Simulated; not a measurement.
# YSe, r2SCAN: a self-consistent calculation at fixed positions

Program: an electronic-structure code (development build), plane waves with its own PAW datasets. The cell is a known structure type with other elements put in, at an estimated volume. It was generated, and needn't be a real material.

## Input

Lengths are in Å, energies in eV and positions fractional. Keys for the starting density, mixing and convergence are left out.

```yaml
crystal:
  lattice:
    - [0.0, 2.771616, 2.771616]
    - [2.771616, 0.0, 2.771616]
    - [2.771616, 2.771616, 0.0]
  atoms:
    - { symbol: "Y", position: [0.0, 0.0, 0.0] }
    - { symbol: Se, position: [0.5, 0.5, 0.5] }
kpoints:
  mp_grid: { grid: [6, 6, 6], shift: [0.0, 0.0, 0.0] }
magnetization:
  spin_polarized: false
scf:
  occupations: { method: fermi_dirac, width: 0.0173 }
  lower_state_search: "off"
hamiltonian:
  pseudopotentials: { kind: paw }
  xc: r2scan
basis:
  ecutwfc: 500
```

## Result

- Free energy: -9341.7320 eV per cell, -4670.8660 eV per atom (its zero depends on the PAW datasets)
- Energy extrapolated to zero smearing: -9341.7316 eV per cell
- Valence electrons: 27
- k-points at the start of the run: 16
- Spin: not polarised

Electrons near each atom are the smooth valence density's integral over a sphere (radii in Å: Y 1.40, Se 1.40). The spheres may overlap, only waves up to 11 Å⁻¹ are summed, and the values aren't ionic charges.

| Atom | Electrons |
|---|---|
| Y 1 | 9.03 |
| Se 2 | 15.41 |

Long-wave Fourier components of the smooth valence density, as its integral over the cell times exp(-iG·r), in electrons:

| h k l | d, Å | Re | Im |
|---|---|---|---|
| 0 0 1 | 3.200 | -5.76 | 0.00 |
| 0 1 0 | 3.200 | -5.76 | 0.00 |
| 1 0 0 | 3.200 | -5.76 | 0.00 |
| 1 1 1 | 3.200 | -5.76 | 0.00 |
| 0 1 1 | 2.772 | 15.1 | 0.00 |
| 1 0 1 | 2.772 | 15.1 | 0.00 |
| 1 1 0 | 2.772 | 15.1 | 0.00 |
| 0 1 -1 | 1.960 | 10.3 | 0.00 |
| 1 0 -1 | 1.960 | 10.3 | 0.00 |
| 1 1 2 | 1.960 | 10.3 | 0.00 |
| 1 2 1 | 1.960 | 10.3 | 0.00 |
| 1 -1 0 | 1.960 | 10.3 | 0.00 |
| 2 1 1 | 1.960 | 10.3 | 0.00 |
| 0 1 2 | 1.671 | -4.52 | 0.00 |

This state isn't known to be the ground state.
